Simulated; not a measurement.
# LiF6K2Eu, PBE +U: a self-consistent calculation at fixed positions

Program: an electronic-structure code (development build), plane waves with its own PAW datasets. The cell is a known structure type with other elements put in, then strained and with its atoms displaced. It was generated, and needn't be a real material.

## Input

Lengths are in Å, energies in eV and positions fractional. Keys for the starting density, mixing and convergence are left out.

```yaml
crystal:
  lattice:
    - [-0.002831, 4.236552, 4.290474]
    - [4.241267, 0.011462, 4.276181]
    - [4.182125, 4.163117, 0.070604]
  atoms:
    - { symbol: Li, position: [0.962636, 0.020661, 0.011949] }
    - { symbol: F, position: [0.754043, 0.231319, 0.238845] }
    - { symbol: F, position: [0.220076, 0.73641, 0.237878] }
    - { symbol: F, position: [0.219931, 0.742808, 0.803279] }
    - { symbol: F, position: [0.740314, 0.235656, 0.794538] }
    - { symbol: F, position: [0.208892, 0.246387, 0.755687] }
    - { symbol: F, position: [0.779078, 0.75947, 0.225756] }
    - { symbol: K, position: [0.263193, 0.261268, 0.250583] }
    - { symbol: K, position: [0.710946, 0.705125, 0.755413] }
    - { symbol: Eu, position: [0.541835, 0.475961, 0.475462] }
kpoints:
  mp_grid: { grid: [4, 4, 4], shift: [0.5, 0.5, 0.5] }
magnetization:
  spin_polarized: true
scf:
  occupations: { method: cold, width: 0.1004 }
hamiltonian:
  pseudopotentials: { kind: paw }
  xc: pbe
  hubbard:
    projectors: all-electron-ortho-atomic
    sites: [{ species: Eu, l: f, u_eff: 7.38 }]
basis:
  ecutwfc: 420
```

## Result

- Free energy: -16909.6244 eV per cell, -1690.9624 eV per atom (its zero depends on the PAW datasets)
- Energy extrapolated to zero smearing: -16909.6244 eV per cell
- Valence electrons: 80
- k-points at the start of the run: 32
- Spin: collinear
- Total spin moment of the cell: about 6.0 μB

Electrons near each atom are the smooth valence density's integral over a sphere (radii in Å: Li 1.40, F 0.96, K 1.40, Eu 1.40). The spheres may overlap, only waves up to 11 Å⁻¹ are summed, and the values aren't ionic charges. The spin moments are the program's own, from other spheres that don't overlap.

| Atom | Electrons | Spin moment, μB |
|---|---|---|
| Li 1 | 4.13 | 0.00 |
| F 2 | 6.77 | -0.01 |
| F 3 | 6.70 | -0.01 |
| F 4 | 6.68 | -0.01 |
| F 5 | 6.74 | -0.01 |
| F 6 | 6.69 | -0.01 |
| F 7 | 6.72 | -0.01 |
| K 8 | 7.83 | 0.00 |
| K 9 | 7.84 | 0.00 |
| Eu 10 | 14.78 | 5.72 |

Eigenvalues of the Hubbard occupation matrices (spin up; spin down):

- Eu 10 4f: 0.03 1.00 1.00 1.00 1.00 1.00 1.00; 0.00 0.00 0.01 0.01 0.01 0.01 0.02

Long-wave Fourier components of the smooth valence density, as its integral over the cell times exp(-iG·r), in electrons:

| h k l | d, Å | Re | Im |
|---|---|---|---|
| 1 0 0 | 4.906 | -7.43 | 3.83 |
| 1 1 1 | 4.900 | 0.71 | 0.84 |
| 0 1 0 | 4.883 | -11.9 | -2.35 |
| 0 0 1 | 4.793 | -4.07 | -2.54 |
| 1 1 0 | 4.247 | 14.9 | 1.11 |
| 0 1 1 | 4.213 | 13.9 | 3.03 |
| 1 0 1 | 4.193 | 14.3 | -1.45 |
| 2 1 1 | 3.015 | 10.3 | -1.84 |
| 1 2 1 | 3.011 | 8.65 | 4.31 |
| 1 -1 0 | 2.994 | 9.44 | -3.24 |
| 1 0 -1 | 2.971 | 10.1 | -1.88 |
| 0 1 -1 | 2.954 | 10.1 | 2.17 |
| 1 1 2 | 2.950 | 10.9 | 5.63 |
| 2 2 1 | 2.577 | -12.3 | -0.41 |

This state isn't known to be the ground state.
